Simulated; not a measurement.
# Ti2Ge2F2, HSE06: a self-consistent calculation at fixed positions

Program: an electronic-structure code (development build), plane waves with its own PAW datasets. The cell is a known structure type with other elements put in, at an estimated volume. It was generated, and needn't be a real material.

## Input

Lengths are in Å, energies in eV and positions fractional. Keys for the starting density, mixing and convergence are left out.

```yaml
crystal:
  lattice:
    - [3.62996026, 0.0, 0.0]
    - [0.0, 3.62996026, 0.0]
    - [0.0, 0.0, 6.8441929]
  atoms:
    - { symbol: Ti, position: [0.75, 0.25, 0.0], spin: 1.0 }
    - { symbol: Ti, position: [0.25, 0.75, 0.0], spin: -1.0 }
    - { symbol: Ge, position: [0.25, 0.25, 0.259], spin: 0.0 }
    - { symbol: Ge, position: [0.75, 0.75, 0.741], spin: 0.0 }
    - { symbol: F, position: [0.25, 0.25, 0.656], spin: 0.0 }
    - { symbol: F, position: [0.75, 0.75, 0.344], spin: 0.0 }
kpoints:
  mp_grid: { grid: [5, 5, 3], shift: [0, 0, 0] }
magnetization:
  spin_polarized: true
scf:
  occupations: { method: fermi_dirac }
hamiltonian:
  pseudopotentials: { kind: paw }
  xc: hse06
basis:
  ecutwfc: 420
```

## Result

- Free energy: -15199.6840 eV per cell, -2533.2807 eV per atom (its zero depends on the PAW datasets)
- Energy extrapolated to zero smearing: -15199.6421 eV per cell
- Valence electrons: 66
- k-points at the start of the run: 12
- Spin: collinear
- Total spin moment of the cell: about 0.0 μB

Electrons near each atom are the smooth valence density's integral over a sphere (radii in Å: Ti 1.40, Ge 1.40, F 0.96). The spheres may overlap, only waves up to 11 Å⁻¹ are summed, and the values aren't ionic charges. The spin moments are the program's own, from other spheres that don't overlap.

| Atom | Electrons | Spin moment, μB |
|---|---|---|
| Ti 1 | 11.41 | -0.85 |
| Ti 2 | 11.41 | 0.85 |
| Ge 3 | 12.86 | 0.00 |
| Ge 4 | 12.86 | 0.00 |
| F 5 | 6.65 | 0.00 |
| F 6 | 6.65 | 0.00 |

Long-wave Fourier components of the smooth valence density, as its integral over the cell times exp(-iG·r), in electrons:

| h k l | d, Å | Re | Im |
|---|---|---|---|
| 0 0 1 | 6.844 | 12.5 | 0.00 |
| 0 0 2 | 3.422 | -8.48 | 0.00 |
| 0 1 1 | 3.207 | -10.5 | 0.00 |
| 0 1 -1 | 3.207 | 10.5 | 0.00 |
| 1 0 1 | 3.207 | -10.5 | 0.00 |
| 1 0 -1 | 3.207 | 10.5 | 0.00 |
| 1 1 0 | 2.567 | -14.9 | 0.00 |
| 1 -1 0 | 2.567 | 14.9 | 0.00 |
| 0 1 2 | 2.490 | -7.44 | 0.00 |
| 0 1 -2 | 2.490 | 7.44 | 0.00 |
| 1 0 2 | 2.490 | -7.44 | 0.00 |
| 1 0 -2 | 2.490 | 7.44 | 0.00 |
| 1 1 1 | 2.403 | 18.0 | 0.00 |
| 1 1 -1 | 2.403 | 18.0 | 0.00 |

This state isn't known to be the ground state. A hybrid can settle in a wrong state on a partly filled d or f shell, so these values are doubtful.
